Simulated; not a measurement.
# As4Pr2, PBE: a self-consistent calculation at fixed positions

Program: an electronic-structure code (development build), plane waves with its own PAW datasets. The cell is a known structure type with other elements put in, then strained and with its atoms displaced. It was generated, and needn't be a real material.

## Input

Lengths are in Å, energies in eV and positions fractional. Keys for the starting density, mixing and convergence are left out.

```yaml
crystal:
  lattice:
    - [4.170462, -0.004696, 0.03023]
    - [-0.004696, 4.165084, 0.002306]
    - [0.060582, 0.004622, 8.425998]
  atoms:
    - { symbol: As, position: [0.035418, 0.996754, 0.97327] }
    - { symbol: As, position: [0.426623, 0.450991, 0.015211] }
    - { symbol: As, position: [0.524714, 0.060675, 0.655043] }
    - { symbol: As, position: [0.936527, 0.539276, 0.366168] }
    - { symbol: Pr, position: [0.470748, 0.994463, 0.247593] }
    - { symbol: Pr, position: [0.963805, 0.51678, 0.709498] }
kpoints:
  mp_grid: { grid: [4, 4, 2], shift: [0.5, 0.0, 0.0] }
magnetization:
  spin_polarized: false
scf:
  occupations: { method: fermi_dirac }
  lower_state_search: "off"
hamiltonian:
  pseudopotentials: { kind: paw }
  xc: pbe
basis:
  ecutwfc: 420
```

## Result

- Free energy: -33297.5130 eV per cell, -5549.5855 eV per atom (its zero depends on the PAW datasets)
- Energy extrapolated to zero smearing: -33297.2028 eV per cell
- Valence electrons: 86
- k-points at the start of the run: 16
- Spin: not polarised

Electrons near each atom are the smooth valence density's integral over a sphere (radii in Å: As 1.40, Pr 1.40). The spheres may overlap, only waves up to 11 Å⁻¹ are summed, and the values aren't ionic charges.

| Atom | Electrons |
|---|---|
| As 1 | 13.99 |
| As 2 | 14.03 |
| As 3 | 14.03 |
| As 4 | 14.00 |
| Pr 5 | 10.45 |
| Pr 6 | 10.48 |

Long-wave Fourier components of the smooth valence density, as its integral over the cell times exp(-iG·r), in electrons:

| h k l | d, Å | Re | Im |
|---|---|---|---|
| 0 0 1 | 8.425 | 7.84 | 1.80 |
| 0 0 2 | 4.213 | 2.00 | -1.83 |
| 1 0 0 | 4.170 | 0.10 | -1.03 |
| 0 1 0 | 4.165 | 0.06 | -3.80 |
| 1 0 1 | 3.759 | -2.99 | -12.3 |
| 0 1 1 | 3.735 | 8.60 | 2.88 |
| 0 1 -1 | 3.732 | -0.95 | -8.64 |
| 1 0 -1 | 3.716 | -0.65 | -11.4 |
| 1 0 2 | 2.985 | 1.80 | 13.4 |
| 0 1 2 | 2.963 | -9.30 | -13.1 |
| 0 1 -2 | 2.960 | 3.35 | 8.36 |
| 1 -1 0 | 2.950 | -8.59 | -11.7 |
| 1 1 0 | 2.944 | -12.0 | 6.68 |
| 1 0 -2 | 2.942 | 5.72 | -28.2 |

This state isn't known to be the ground state.
